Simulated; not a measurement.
# O6Ba2Fe2, r2SCAN: a self-consistent calculation at fixed positions

Program: an electronic-structure code (development build), plane waves with its own PAW datasets. The cell is a known structure type with other elements put in, at an estimated volume. It was generated, and needn't be a real material.

## Input

Lengths are in Å, energies in eV and positions fractional. Keys for the starting density, mixing and convergence are left out.

```yaml
crystal:
  lattice:
    - [4.03844291, 4.03844291, 0.0]
    - [4.03844291, -4.03844291, 0.0]
    - [0.0, 0.0, 4.03844291]
  atoms:
    - { symbol: O, position: [0.25, 0.75, 0.5] }
    - { symbol: O, position: [0.75, 0.25, 0.5] }
    - { symbol: O, position: [0.25, 0.25, 0.5] }
    - { symbol: O, position: [0.75, 0.75, 0.5] }
    - { symbol: O, position: [0.0, 0.5, 0.0] }
    - { symbol: O, position: [0.5, 0.0, 0.0] }
    - { symbol: Ba, position: [0.0, 0.0, 0.0] }
    - { symbol: Ba, position: [0.5, 0.5, 0.0] }
    - { symbol: Fe, position: [0.0, 0.5, 0.5] }
    - { symbol: Fe, position: [0.5, 0.0, 0.5] }
kpoints:
  mp_grid: { grid: [3, 3, 5], shift: [0.5, 0.5, 0.5] }
magnetization:
  spin_polarized: true
scf:
  occupations: { method: fermi_dirac }
hamiltonian:
  pseudopotentials: { kind: paw }
  xc: r2scan
basis:
  ecutwfc: 500
```

## Result

- Free energy: -24318.2683 eV per cell, -2431.8268 eV per atom (its zero depends on the PAW datasets)
- Energy extrapolated to zero smearing: -24318.2366 eV per cell
- Valence electrons: 88
- k-points at the start of the run: 9
- Spin: collinear
- Total spin moment of the cell: about 8.1 μB

Electrons near each atom are the smooth valence density's integral over a sphere (radii in Å: O 0.95, Ba 1.40, Fe 1.40). The spheres may overlap, only waves up to 11 Å⁻¹ are summed, and the values aren't ionic charges. The spin moments are the program's own, from other spheres that don't overlap.

| Atom | Electrons | Spin moment, μB |
|---|---|---|
| O 1 | 5.64 | 0.13 |
| O 2 | 5.64 | 0.13 |
| O 3 | 5.64 | 0.13 |
| O 4 | 5.64 | 0.13 |
| O 5 | 5.64 | 0.12 |
| O 6 | 5.64 | 0.12 |
| Ba 7 | 7.39 | 0.01 |
| Ba 8 | 7.39 | 0.01 |
| Fe 9 | 15.74 | 3.40 |
| Fe 10 | 15.74 | 3.40 |

Long-wave Fourier components of the smooth valence density, as its integral over the cell times exp(-iG·r), in electrons:

| h k l | d, Å | Re | Im |
|---|---|---|---|
| 1 -1 0 | 4.038 | -25.2 | 0.00 |
| 0 0 1 | 4.038 | -25.2 | 0.00 |
| 1 1 0 | 4.038 | -25.2 | 0.00 |
| 0 2 0 | 2.856 | 19.1 | 0.00 |
| 1 1 1 | 2.856 | 19.1 | 0.00 |
| 1 1 -1 | 2.856 | 19.1 | 0.00 |
| 1 -1 1 | 2.856 | 19.1 | 0.00 |
| 1 -1 -1 | 2.856 | 19.1 | 0.00 |
| 2 0 0 | 2.856 | 19.1 | 0.00 |
| 0 2 1 | 2.332 | 6.59 | 0.00 |
| 0 2 -1 | 2.332 | 6.59 | 0.00 |
| 2 0 1 | 2.332 | 6.59 | 0.00 |
| 2 0 -1 | 2.332 | 6.59 | 0.00 |
| 2 -2 0 | 2.019 | 37.0 | 0.00 |

This state isn't known to be the ground state.
